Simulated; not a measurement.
# SnLiMgPd, PBE: a self-consistent calculation at fixed positions

Program: an electronic-structure code (development build), plane waves with its own PAW datasets. The cell matches entry 7221473 of the Crystallography Open Database, at 0.988 times its volume per atom.

## Input

Lengths are in Å, energies in eV and positions fractional. Keys for the starting density, mixing and convergence are left out.

```yaml
crystal:
  lattice:
    - [0.0, 3.196562, 3.196562]
    - [3.196562, 0.0, 3.196562]
    - [3.196562, 3.196562, 0.0]
  atoms:
    - { symbol: Sn, position: [0.0, 0.0, 0.0] }
    - { symbol: Li, position: [0.75, 0.75, 0.75] }
    - { symbol: Mg, position: [0.5, 0.5, 0.5] }
    - { symbol: Pd, position: [0.25, 0.25, 0.25] }
kpoints:
  mp_grid: { grid: [5, 5, 5], shift: [0.0, 0.0, 0.0] }
magnetization:
  spin_polarized: false
scf:
  occupations: { method: fermi_dirac }
  lower_state_search: "off"
hamiltonian:
  pseudopotentials: { kind: paw }
  xc: pbe
basis:
  ecutwfc: 420
```

## Result

- Free energy: -15127.8758 eV per cell, -3781.9690 eV per atom (its zero depends on the PAW datasets)
- Energy extrapolated to zero smearing: -15127.8614 eV per cell
- Valence electrons: 45
- k-points at the start of the run: 10
- Spin: not polarised

Electrons near each atom are the smooth valence density's integral over a sphere (radii in Å: Sn 1.40, Li 1.40, Mg 1.40, Pd 1.40). The spheres may overlap, only waves up to 11 Å⁻¹ are summed, and the values aren't ionic charges.

| Atom | Electrons |
|---|---|
| Sn 1 | 12.40 |
| Li 2 | 2.92 |
| Mg 3 | 9.06 |
| Pd 4 | 17.42 |

Long-wave Fourier components of the smooth valence density, as its integral over the cell times exp(-iG·r), in electrons:

| h k l | d, Å | Re | Im |
|---|---|---|---|
| 0 0 1 | 3.691 | 1.83 | -11.3 |
| 0 1 0 | 3.691 | 1.83 | -11.3 |
| 1 0 0 | 3.691 | 1.83 | -11.3 |
| 1 1 1 | 3.691 | 1.83 | 11.3 |
| 0 1 1 | 3.197 | 1.72 | 0.00 |
| 1 0 1 | 3.197 | 1.72 | 0.00 |
| 1 1 0 | 3.197 | 1.72 | 0.00 |
| 0 1 -1 | 2.260 | 22.5 | 0.00 |
| 1 0 -1 | 2.260 | 22.5 | 0.00 |
| 1 1 2 | 2.260 | 22.5 | 0.00 |
| 1 2 1 | 2.260 | 22.5 | 0.00 |
| 1 -1 0 | 2.260 | 22.5 | 0.00 |
| 2 1 1 | 2.260 | 22.5 | 0.00 |
| 0 1 2 | 1.928 | -0.68 | 5.47 |

This state isn't known to be the ground state.
